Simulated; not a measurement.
# Ca2In4P4, LDA with spin-orbit coupling: a self-consistent calculation at fixed positions

Program: an electronic-structure code (development build), plane waves with its own PAW datasets. The cell is strained, with displaced atoms. It was generated, and needn't be a real material. It carries a charge of -1 e.

## Input

Lengths are in Å, energies in eV and positions fractional. Keys for the starting density, mixing and convergence are left out.

```yaml
crystal:
  lattice:
    - [2.061278, 3.510841, -0.030308]
    - [-2.040776, 3.499004, -0.015301]
    - [-0.064957, -0.113972, 17.49277]
  atoms:
    - { symbol: Ca, position: [0.984636, 0.989331, 0.508112] }
    - { symbol: Ca, position: [0.026115, 0.040829, 0.004442] }
    - { symbol: In, position: [0.569469, 0.658579, 0.31524] }
    - { symbol: In, position: [0.280718, 0.385594, 0.824935] }
    - { symbol: In, position: [0.740134, 0.582509, 0.166858] }
    - { symbol: In, position: [0.305089, 0.310829, 0.668388] }
    - { symbol: P, position: [0.392818, 0.376298, 0.408376] }
    - { symbol: P, position: [0.640989, 0.676079, 0.91079] }
    - { symbol: P, position: [0.320102, 0.302745, 0.111755] }
    - { symbol: P, position: [0.745288, 0.598987, 0.615852] }
kpoints:
  mp_grid: { grid: [5, 5, 1], shift: [0.5, 0.0, 0.0] }
magnetization:
  noncollinear: true
  spin_orbit: true
scf:
  occupations: { method: gaussian, width: 0.2024 }
hamiltonian:
  pseudopotentials: { kind: paw_fr }
  xc: lda
total_charge: -1
basis:
  ecutwfc: 420
```

## Result

- Free energy: -28280.2018 eV per cell, -2828.0202 eV per atom (its zero depends on the PAW datasets)
- Energy extrapolated to zero smearing: -28280.1586 eV per cell
- Valence electrons: 93
- k-points at the start of the run: 13
- Spin: spinor wavefunctions, with every site's spin moment under 0.01 μB

Electrons near each atom are the smooth valence density's integral over a sphere (radii in Å: Ca 1.40, In 1.40, P 1.39). The spheres may overlap, only waves up to 11 Å⁻¹ are summed, and the values aren't ionic charges.

| Atom | Electrons |
|---|---|
| Ca 1 | 8.55 |
| Ca 2 | 8.58 |
| In 3 | 11.59 |
| In 4 | 11.47 |
| In 5 | 11.74 |
| In 6 | 11.79 |
| P 7 | 4.56 |
| P 8 | 4.46 |
| P 9 | 4.70 |
| P 10 | 4.78 |

Long-wave Fourier components of the smooth valence density, as the integral over the cell of the density times exp(-iG·r), in electrons:

| h k l | d, Å | Re | Im |
|---|---|---|---|
| 0 0 1 | 17.491 | 0.93 | -0.02 |
| 0 0 2 | 8.746 | -4.33 | -4.23 |
| 0 0 3 | 5.830 | 0.03 | 1.99 |
| 0 0 4 | 4.373 | -8.80 | -0.94 |
| 1 0 0 | 3.549 | -4.99 | -4.09 |
| 0 1 0 | 3.531 | -15.1 | -3.81 |
| 1 1 0 | 3.505 | -5.13 | -4.73 |
| 0 0 5 | 3.498 | -1.69 | -1.28 |
| 1 0 -1 | 3.487 | -17.2 | -3.97 |
| 1 0 1 | 3.470 | 23.0 | 5.08 |
| 0 1 -1 | 3.462 | -19.4 | -2.85 |
| 0 1 1 | 3.461 | 15.5 | 0.87 |
| 1 1 -1 | 3.445 | 17.9 | 2.78 |
| 1 1 1 | 3.428 | -23.9 | -12.0 |

This state isn't known to be the ground state.
